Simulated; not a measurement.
# Ga4Li4S8In, RPBE: a self-consistent calculation at fixed positions

Program: an electronic-structure code (development build), plane waves with its own PAW datasets. The cell is a crystal's, with a point defect. It was generated, and needn't be a real material.

## Input

Lengths are in Å, energies in eV and positions fractional. Keys for the starting density, mixing and convergence are left out.

```yaml
crystal:
  lattice:
    - [6.962556, -0.05509, 0.034266]
    - [-0.066506, 8.178172, 0.047035]
    - [0.032709, 0.037192, 6.563582]
  atoms:
    - { symbol: Ga, position: [0.082559, 0.870541, 0.626853] }
    - { symbol: Ga, position: [0.926698, 0.14045, 0.116933] }
    - { symbol: Ga, position: [0.433329, 0.369407, 0.120594] }
    - { symbol: Ga, position: [0.575915, 0.623978, 0.623528] }
    - { symbol: Li, position: [0.39714, 0.883383, 0.119836] }
    - { symbol: Li, position: [0.605339, 0.128275, 0.625581] }
    - { symbol: Li, position: [0.087834, 0.388384, 0.623534] }
    - { symbol: Li, position: [0.911637, 0.627989, 0.122426] }
    - { symbol: S, position: [0.082831, 0.887369, 0.994828] }
    - { symbol: S, position: [0.934641, 0.111426, 0.481797] }
    - { symbol: S, position: [0.448843, 0.385456, 0.495556] }
    - { symbol: S, position: [0.568584, 0.623907, 0.986043] }
    - { symbol: S, position: [0.919802, 0.635398, 0.514532] }
    - { symbol: S, position: [0.081517, 0.370801, 0.00538] }
    - { symbol: S, position: [0.60525, 0.128306, 0.007507] }
    - { symbol: S, position: [0.392501, 0.857386, 0.514842] }
    - { symbol: In, position: [0.758218, 0.905076, 0.377807] }
kpoints:
  mp_grid: { grid: [3, 3, 3], shift: [0.0, 0.5, 0.5] }
magnetization:
  spin_polarized: false
scf:
  occupations: { method: gaussian, width: 0.0671 }
  lower_state_search: "off"
hamiltonian:
  pseudopotentials: { kind: paw }
  xc: rpbe
total_charge: 1
basis:
  ecutwfc: 420
```

## Result

- Free energy: -28843.8865 eV per cell, -1696.6992 eV per atom (its zero depends on the PAW datasets)
- Energy extrapolated to zero smearing: -28843.8865 eV per cell
- Valence electrons: 124
- k-points at the start of the run: 14
- Spin: not polarised

Electrons near each atom are the smooth valence density's integral over a sphere (radii in Å: Ga 1.40, Li 1.40, S 1.32, In 1.40). The spheres may overlap, only waves up to 11 Å⁻¹ are summed, and the values aren't ionic charges.

| Atom | Electrons |
|---|---|
| Ga 1 | 12.12 |
| Ga 2 | 12.07 |
| Ga 3 | 11.76 |
| Ga 4 | 11.98 |
| Li 5 | 2.70 |
| Li 6 | 2.67 |
| Li 7 | 2.58 |
| Li 8 | 2.62 |
| S 9 | 5.30 |
| S 10 | 5.56 |
| S 11 | 5.31 |
| S 12 | 5.28 |
| S 13 | 5.36 |
| S 14 | 5.29 |
| S 15 | 5.30 |
| S 16 | 5.36 |
| In 17 | 11.78 |

Long-wave Fourier components of the smooth valence density, as its integral over the cell times exp(-iG·r), in electrons:

| h k l | d, Å | Re | Im |
|---|---|---|---|
| 0 1 0 | 8.177 | 8.98 | 6.62 |
| 1 0 0 | 6.962 | 0.88 | 11.4 |
| 0 0 1 | 6.563 | -7.16 | -6.70 |
| 1 -1 0 | 5.343 | 27.6 | 7.05 |
| 1 1 0 | 5.259 | 20.8 | 7.22 |
| 0 1 1 | 5.147 | -21.0 | -30.8 |
| 0 1 -1 | 5.090 | 10.0 | -18.1 |
| 1 0 1 | 4.800 | 7.56 | -7.02 |
| 1 0 -1 | 4.752 | -7.63 | -5.86 |
| 1 -1 1 | 4.144 | 7.97 | -0.49 |
| 1 -1 -1 | 4.143 | -17.3 | 7.00 |
| 1 1 1 | 4.134 | 15.2 | 4.47 |
| 0 2 0 | 4.088 | 0.78 | 8.85 |
| 1 1 -1 | 4.074 | -9.87 | -3.13 |

This state isn't known to be the ground state.
